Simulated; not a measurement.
# Si4Rh2Tb2, PBE: a self-consistent calculation at fixed positions

Program: an electronic-structure code (development build), plane waves with its own PAW datasets. The cell is a known structure type with other elements put in, then strained and with its atoms displaced. It was generated, and needn't be a real material.

## Input

Lengths are in Å, energies in eV and positions fractional. Keys for the starting density, mixing and convergence are left out.

```yaml
crystal:
  lattice:
    - [4.106409, 0.019413, 0.000267]
    - [2.01397, -8.23821, 0.048558]
    - [-0.000263, 0.023591, -4.042358]
  atoms:
    - { symbol: Si, position: [0.75906, 0.522571, 0.744995] }
    - { symbol: Si, position: [0.254073, 0.47979, 0.255373] }
    - { symbol: Rh, position: [0.294246, 0.344404, 0.768453] }
    - { symbol: Rh, position: [0.659375, 0.641293, 0.215579] }
    - { symbol: Tb, position: [0.12141, 0.778874, 0.767904] }
    - { symbol: Tb, position: [0.91428, 0.203165, 0.267412] }
    - { symbol: Si, position: [0.43212, 0.105988, 0.747719] }
    - { symbol: Si, position: [0.544045, 0.897488, 0.251811] }
kpoints:
  mp_grid: { grid: [5, 3, 5], shift: [0.0, 0.5, 0.0] }
magnetization:
  spin_polarized: false
scf:
  occupations: { method: fermi_dirac }
  lower_state_search: "off"
hamiltonian:
  pseudopotentials: { kind: paw }
  xc: pbe
basis:
  ecutwfc: 420
```

## Result

- Free energy: -35230.9151 eV per cell, -4403.8644 eV per atom (its zero depends on the PAW datasets)
- Energy extrapolated to zero smearing: -35230.0958 eV per cell
- Valence electrons: 88
- k-points at the start of the run: 38
- Spin: not polarised

Electrons near each atom are the smooth valence density's integral over a sphere (radii in Å: Si 1.40, Rh 1.40, Tb 1.40). The spheres may overlap, only waves up to 11 Å⁻¹ are summed, and the values aren't ionic charges.

| Atom | Electrons |
|---|---|
| Si 1 | 4.05 |
| Si 2 | 3.89 |
| Rh 3 | 17.08 |
| Rh 4 | 17.05 |
| Tb 5 | 16.94 |
| Tb 6 | 16.93 |
| Si 7 | 4.19 |
| Si 8 | 3.73 |

Long-wave Fourier components of the smooth valence density, as its integral over the cell times exp(-iG·r), in electrons:

| h k l | d, Å | Re | Im |
|---|---|---|---|
| 0 1 0 | 8.247 | -12.0 | -0.40 |
| 0 2 0 | 4.124 | -27.9 | -3.65 |
| 0 0 1 | 4.042 | 4.21 | 0.22 |
| 1 0 0 | 3.994 | 7.94 | -4.37 |
| 1 1 0 | 3.976 | 4.90 | -3.84 |
| 0 1 -1 | 3.647 | 1.85 | 4.48 |
| 0 1 1 | 3.613 | -6.97 | 3.02 |
| 1 -1 0 | 3.305 | 11.6 | 3.83 |
| 1 2 0 | 3.275 | 10.8 | 5.24 |
| 0 2 -1 | 2.904 | 26.2 | 3.12 |
| 0 2 1 | 2.870 | -28.3 | -2.98 |
| 1 0 1 | 2.845 | 28.7 | 0.48 |
| 1 1 -1 | 2.839 | 28.6 | 3.15 |
| 1 0 -1 | 2.837 | -31.9 | -1.99 |

This state isn't known to be the ground state.
